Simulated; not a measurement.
# O12Ag6Na18, r2SCAN: a self-consistent calculation at fixed positions

Program: an electronic-structure code (development build), plane waves with its own PAW datasets. The cell is a slab in vacuum. It was generated, and needn't be a real material.

## Input

Lengths are in Å, energies in eV and positions fractional. Keys for the starting density, mixing and convergence are left out.

```yaml
crystal:
  lattice:
    - [5.45937, 0.0, 0.0]
    - [0.103056, -6.043461, 0.0]
    - [0.0, 0.0, 28.856741]
  atoms:
    - { symbol: O, position: [0.324329, 0.937818, 0.07415] }
    - { symbol: O, position: [0.785397, 0.464188, 0.270244] }
    - { symbol: O, position: [0.298547, 0.973612, 0.453829] }
    - { symbol: O, position: [0.269828, 0.445713, 0.163778] }
    - { symbol: O, position: [0.713855, 0.957517, 0.356895] }
    - { symbol: O, position: [0.217113, 0.524944, 0.548462] }
    - { symbol: O, position: [0.810767, 0.93913, 0.16674] }
    - { symbol: O, position: [0.272826, 0.464751, 0.353728] }
    - { symbol: O, position: [0.744119, 0.984807, 0.548218] }
    - { symbol: O, position: [0.769495, 0.446559, 0.074658] }
    - { symbol: O, position: [0.22979, 0.982863, 0.266338] }
    - { symbol: O, position: [0.749797, 0.4553, 0.458302] }
    - { symbol: Ag, position: [0.061576, 0.89872, 0.028992] }
    - { symbol: Ag, position: [0.523676, 0.44531, 0.214194] }
    - { symbol: Ag, position: [0.063336, 0.974999, 0.410304] }
    - { symbol: Ag, position: [0.070709, 0.461722, 0.028181] }
    - { symbol: Ag, position: [0.572733, 0.950587, 0.21368] }
    - { symbol: Ag, position: [0.979306, 0.444288, 0.407696] }
    - { symbol: Na, position: [0.056912, 0.189812, 0.113058] }
    - { symbol: Na, position: [0.533079, 0.722126, 0.308392] }
    - { symbol: Na, position: [0.964815, 0.259852, 0.497678] }
    - { symbol: Na, position: [0.5603, 0.715815, 0.126267] }
    - { symbol: Na, position: [0.002992, 0.239261, 0.315576] }
    - { symbol: Na, position: [0.526268, 0.753372, 0.504437] }
    - { symbol: Na, position: [0.556153, 0.172383, 0.126094] }
    - { symbol: Na, position: [0.01297, 0.706604, 0.315866] }
    - { symbol: Na, position: [0.490684, 0.249183, 0.51459] }
    - { symbol: Na, position: [0.046751, 0.696444, 0.120877] }
    - { symbol: Na, position: [0.532322, 0.222612, 0.31569] }
    - { symbol: Na, position: [0.0053, 0.733329, 0.50087] }
    - { symbol: Na, position: [0.542515, 0.167553, 0.026437] }
    - { symbol: Na, position: [0.040725, 0.696594, 0.223382] }
    - { symbol: Na, position: [0.51622, 0.2301, 0.412745] }
    - { symbol: Na, position: [0.570236, 0.729669, 0.023428] }
    - { symbol: Na, position: [0.011861, 0.218949, 0.219543] }
    - { symbol: Na, position: [0.521027, 0.723322, 0.409444] }
kpoints:
  mp_grid: { grid: [4, 3, 1], shift: [0.5, 0.5, 0.0] }
magnetization:
  spin_polarized: false
scf:
  occupations: { method: fermi_dirac, width: 0.0533 }
  lower_state_search: "off"
hamiltonian:
  pseudopotentials: { kind: paw }
  xc: r2scan
basis:
  ecutwfc: 500
```

## Result

- Free energy: -79239.3776 eV per cell, -2201.0938 eV per atom (its zero depends on the PAW datasets)
- Energy extrapolated to zero smearing: -79239.2622 eV per cell
- Valence electrons: 348
- k-points at the start of the run: 6
- Spin: not polarised

Electrons near each atom are the smooth valence density's integral over a sphere (radii in Å: O 0.95, Ag 1.40, Na 1.40). The spheres may overlap, only waves up to 11 Å⁻¹ are summed, and the values aren't ionic charges.

| Atom | Electrons |
|---|---|
| O 1 | 5.67 |
| O 2 | 5.62 |
| O 3 | 5.74 |
| O 4 | 5.62 |
| O 5 | 5.56 |
| O 6 | 5.39 |
| O 7 | 5.71 |
| O 8 | 5.58 |
| O 9 | 5.40 |
| O 10 | 5.56 |
| O 11 | 5.54 |
| O 12 | 5.71 |
| Ag 13 | 18.26 |
| Ag 14 | 18.21 |
| Ag 15 | 18.47 |
| Ag 16 | 18.07 |
| Ag 17 | 18.32 |
| Ag 18 | 18.30 |
| Na 19 | 8.38 |
| Na 20 | 8.44 |
| Na 21 | 8.55 |
| Na 22 | 8.45 |
| Na 23 | 8.48 |
| Na 24 | 8.40 |
| Na 25 | 8.43 |
| Na 26 | 8.43 |
| Na 27 | 8.32 |
| Na 28 | 8.42 |
| Na 29 | 8.47 |
| Na 30 | 8.41 |
| Na 31 | 8.31 |
| Na 32 | 8.38 |
| Na 33 | 8.45 |
| Na 34 | 8.35 |
| Na 35 | 8.42 |
| Na 36 | 8.42 |

Long-wave Fourier components of the smooth valence density, as its integral over the cell times exp(-iG·r), in electrons:

| h k l | d, Å | Re | Im |
|---|---|---|---|
| 0 0 1 | 28.857 | -19.4 | -187 |
| 0 0 2 | 14.428 | 43.4 | -9.54 |
| 0 0 3 | 9.619 | -12.7 | -51.8 |
| 0 0 4 | 7.214 | 38.9 | -7.14 |
| 0 1 0 | 6.043 | -0.69 | 4.58 |
| 0 1 1 | 5.915 | 1.67 | 10.3 |
| 0 1 -1 | 5.915 | 3.55 | 9.00 |
| 0 0 5 | 5.771 | 28.2 | -35.3 |
| 0 1 2 | 5.574 | 8.59 | 3.25 |
| 0 1 -2 | 5.574 | -4.84 | 8.96 |
| 1 0 0 | 5.459 | 15.1 | 2.57 |
| 1 0 1 | 5.364 | 5.76 | -4.68 |
| 1 0 -1 | 5.364 | -7.64 | -10.0 |
| 0 1 3 | 5.117 | -2.43 | -0.39 |

This state isn't known to be the ground state.
